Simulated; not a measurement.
# Ni2F4, PBE +U: a self-consistent calculation at fixed positions

Program: an electronic-structure code (development build), plane waves with its own PAW datasets. The cell is strained, with displaced atoms. It was generated, and needn't be a real material.

## Input

Lengths are in Å, energies in eV and positions fractional. Keys for the starting density, mixing and convergence are left out.

```yaml
crystal:
  lattice:
    - [4.776589, -7.0e-05, 0.035909]
    - [-7.0e-05, 4.768007, 0.014243]
    - [0.023815, 0.009446, 3.15137]
  atoms:
    - { symbol: Ni, position: [0.980133, 0.967759, 0.993373] }
    - { symbol: Ni, position: [0.510972, 0.48167, 0.498699] }
    - { symbol: F, position: [0.309307, 0.308172, 0.049488] }
    - { symbol: F, position: [0.217753, 0.788599, 0.495086] }
    - { symbol: F, position: [0.732076, 0.728093, 0.995958] }
    - { symbol: F, position: [0.801536, 0.20224, 0.480801] }
kpoints:
  mp_grid: { grid: [4, 4, 6], shift: [0.5, 0.5, 0.0] }
magnetization:
  spin_polarized: true
scf:
  occupations: { method: fermi_dirac }
hamiltonian:
  pseudopotentials: { kind: paw }
  xc: pbe
  hubbard:
    projectors: all-electron-ortho-atomic
    sites: [{ species: Ni, l: d, u_eff: 2.58 }]
basis:
  ecutwfc: 420
```

## Result

- Free energy: -14910.1440 eV per cell, -2485.0240 eV per atom (its zero depends on the PAW datasets)
- Energy extrapolated to zero smearing: -14910.1440 eV per cell
- Valence electrons: 64
- k-points at the start of the run: 48
- Spin: collinear
- Total spin moment of the cell: about 0.0 μB

Electrons near each atom are the smooth valence density's integral over a sphere (radii in Å: Ni 1.38, F 0.96). The spheres may overlap, only waves up to 11 Å⁻¹ are summed, and the values aren't ionic charges. The spin moments are the program's own, from other spheres that don't overlap.

| Atom | Electrons | Spin moment, μB |
|---|---|---|
| Ni 1 | 18.03 | -1.53 |
| Ni 2 | 17.42 | 1.65 |
| F 3 | 6.71 | 0.07 |
| F 4 | 6.71 | -0.04 |
| F 5 | 6.85 | -0.01 |
| F 6 | 6.73 | -0.03 |

Long-wave Fourier components of the smooth valence density, as its integral over the cell times exp(-iG·r), in electrons:

| h k l | d, Å | Re | Im |
|---|---|---|---|
| 1 0 0 | 4.776 | 0.19 | 3.17 |
| 0 1 0 | 4.768 | 0.05 | 1.80 |
| 1 -1 0 | 3.374 | 29.4 | -2.96 |
| 1 1 0 | 3.374 | 28.9 | 7.30 |
| 0 0 1 | 3.151 | -0.24 | -1.98 |
| 1 0 1 | 2.649 | 18.9 | 2.40 |
| 0 1 1 | 2.636 | 17.5 | 5.33 |
| 0 1 -1 | 2.622 | 21.8 | 3.45 |
| 1 0 -1 | 2.612 | 21.2 | 0.49 |
| 2 0 0 | 2.388 | 7.22 | 4.46 |
| 0 2 0 | 2.384 | 6.45 | 8.83 |
| 1 1 1 | 2.320 | -16.7 | 5.95 |
| 1 -1 1 | 2.311 | 17.2 | 0.08 |
| 1 -1 -1 | 2.296 | 16.6 | 0.72 |

This state isn't known to be the ground state.
